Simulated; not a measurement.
# Na3F3O3Mo, r2SCAN: a self-consistent calculation at fixed positions

Program: an electronic-structure code (development build), plane waves with its own PAW datasets. The cell is a slab in vacuum. It was generated, and needn't be a real material.

## Input

Lengths are in Å, energies in eV and positions fractional. Keys for the starting density, mixing and convergence are left out.

```yaml
crystal:
  lattice:
    - [5.655217, 0.0, 0.0]
    - [-2.768614, 4.876567, 0.0]
    - [0.0, 0.0, 20.71064162]
  atoms:
    - { symbol: Na, position: [0.479426, 0.489963, 0.55843796] }
    - { symbol: F, position: [0.877184, 0.611818, 0.41345517] }
    - { symbol: F, position: [0.389387, 0.826626, 0.41041703] }
    - { symbol: F, position: [0.177353, 0.130798, 0.41534495] }
    - { symbol: O, position: [0.486934, 0.119605, 0.51513355] }
    - { symbol: O, position: [0.898057, 0.882151, 0.52493563] }
    - { symbol: O, position: [0.103829, 0.511911, 0.51904278] }
    - { symbol: Mo, position: [0.15676, 0.849081, 0.48034123] }
    - { symbol: Na, position: [0.826909, 0.166609, 0.43719722] }
    - { symbol: Na, position: [0.832436, 0.126304, 0.58958297] }
kpoints:
  mp_grid: { grid: [4, 4, 1], shift: [0.5, 0.5, 0.0] }
magnetization:
  spin_polarized: false
scf:
  occupations: { method: fermi_dirac, width: 0.0132 }
  lower_state_search: "off"
hamiltonian:
  pseudopotentials: { kind: paw }
  xc: r2scan
efield:
  axis: 3
  dipole_correction: true
basis:
  ecutwfc: 500
```

## Result

- Free energy: -13573.2680 eV per cell, -1357.3268 eV per atom (its zero depends on the PAW datasets)
- Energy extrapolated to zero smearing: -13573.2680 eV per cell
- Valence electrons: 80
- k-points at the start of the run: 8
- Spin: not polarised

Electrons near each atom are the smooth valence density's integral over a sphere (radii in Å: Na 1.40, F 0.96, O 0.95, Mo 1.40). The spheres may overlap, only waves up to 11 Å⁻¹ are summed, and the values aren't ionic charges.

| Atom | Electrons |
|---|---|
| Na 1 | 8.30 |
| F 2 | 6.69 |
| F 3 | 6.71 |
| F 4 | 6.71 |
| O 5 | 5.68 |
| O 6 | 5.75 |
| O 7 | 5.64 |
| Mo 8 | 13.34 |
| Na 9 | 8.37 |
| Na 10 | 8.39 |

Long-wave Fourier components of the smooth valence density, as its integral over the cell times exp(-iG·r), in electrons:

| h k l | d, Å | Re | Im |
|---|---|---|---|
| 0 0 1 | 20.711 | -73.4 | -6.15 |
| 0 0 2 | 10.355 | 55.8 | 10.0 |
| 0 0 3 | 6.904 | -32.1 | -10.3 |
| 0 0 4 | 5.178 | 8.90 | 6.72 |
| 1 0 0 | 4.918 | 11.4 | -2.25 |
| 0 1 0 | 4.877 | 12.7 | 1.44 |
| 1 -1 0 | 4.867 | -5.51 | -2.85 |
| 1 0 1 | 4.785 | -15.1 | -0.42 |
| 1 0 -1 | 4.785 | -6.07 | 5.95 |
| 0 1 1 | 4.747 | -7.45 | -4.73 |
| 0 1 -1 | 4.747 | -15.6 | 1.17 |
| 1 -1 1 | 4.737 | -0.41 | 7.36 |
| 1 -1 -1 | 4.737 | 10.7 | -0.37 |
| 1 0 2 | 4.442 | 15.6 | 1.89 |

This state isn't known to be the ground state.
